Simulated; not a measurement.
# Ni2P4, HSE06: a self-consistent calculation at fixed positions

Program: an electronic-structure code (development build), plane waves with its own PAW datasets. The cell matches entry 1526196 of the Crystallography Open Database, at 1.000 times its volume per atom.

## Input

Lengths are in Å, energies in eV and positions fractional. Keys for the starting density, mixing and convergence are left out.

```yaml
crystal:
  lattice:
    - [3.17647918, 2.80252277, 0.0]
    - [3.17647918, -2.80252277, 0.0]
    - [2.77856915, 0.0, -4.88719724]
  atoms:
    - { symbol: Ni, position: [0.5, 0.0, 0.0] }
    - { symbol: Ni, position: [0.0, 0.5, 0.5] }
    - { symbol: P, position: [0.3148, 0.0842, 0.6639] }
    - { symbol: P, position: [0.9158, 0.6852, 0.8361] }
    - { symbol: P, position: [0.6852, 0.9158, 0.3361] }
    - { symbol: P, position: [0.0842, 0.3148, 0.1639] }
kpoints:
  mp_grid: { grid: [2, 2, 1], shift: [0, 0, 0] }
magnetization:
  spin_polarized: true
scf:
  occupations: { method: methfessel_paxton, width: 0.0689 }
hamiltonian:
  pseudopotentials: { kind: paw }
  xc: hse06
basis:
  ecutwfc: 420
```

## Result

The hybrid ran on the mesh above. Its free energy and density were then corrected to a 5×5×4 mesh, by adding the change that a PBE run showed between the two meshes.

- Free energy: -14703.1058 eV per cell, -2450.5176 eV per atom (its zero depends on the PAW datasets)
- Valence electrons: 56
- k-points at the start of the run: 3
- Spin: collinear, with every site's spin moment under 0.01 μB

Electrons near each atom are the smooth valence density's integral over a sphere (radii in Å: Ni 1.38, P 1.39). The spheres may overlap, only waves up to 11 Å⁻¹ are summed, and the values aren't ionic charges.

| Atom | Electrons |
|---|---|
| Ni 1 | 18.25 |
| Ni 2 | 18.25 |
| P 3 | 4.98 |
| P 4 | 4.98 |
| P 5 | 4.98 |
| P 6 | 4.98 |

Long-wave Fourier components of the smooth valence density, as its integral over the cell times exp(-iG·r), in electrons:

| h k l | d, Å | Re | Im |
|---|---|---|---|
| 0 1 0 | 3.934 | 2.52 | 0.00 |
| 1 0 0 | 3.934 | 2.52 | 0.00 |
| 0 1 1 | 3.783 | 24.9 | 0.00 |
| 1 0 1 | 3.783 | -24.9 | 0.00 |
| 1 -1 0 | 2.803 | -25.7 | 0.00 |
| 1 1 0 | 2.761 | -30.9 | 0.00 |
| 0 1 -1 | 2.643 | 24.9 | 0.00 |
| 1 0 -1 | 2.643 | -24.9 | 0.00 |
| 1 1 2 | 2.564 | -25.9 | 0.00 |
| 0 1 2 | 2.509 | -3.14 | 0.00 |
| 1 0 2 | 2.509 | -3.14 | 0.00 |
| 0 0 2 | 2.444 | 22.5 | 0.00 |
| 1 -1 1 | 2.431 | 3.25 | 0.00 |
| 1 -1 -1 | 2.431 | -3.25 | 0.00 |

This state isn't known to be the ground state.
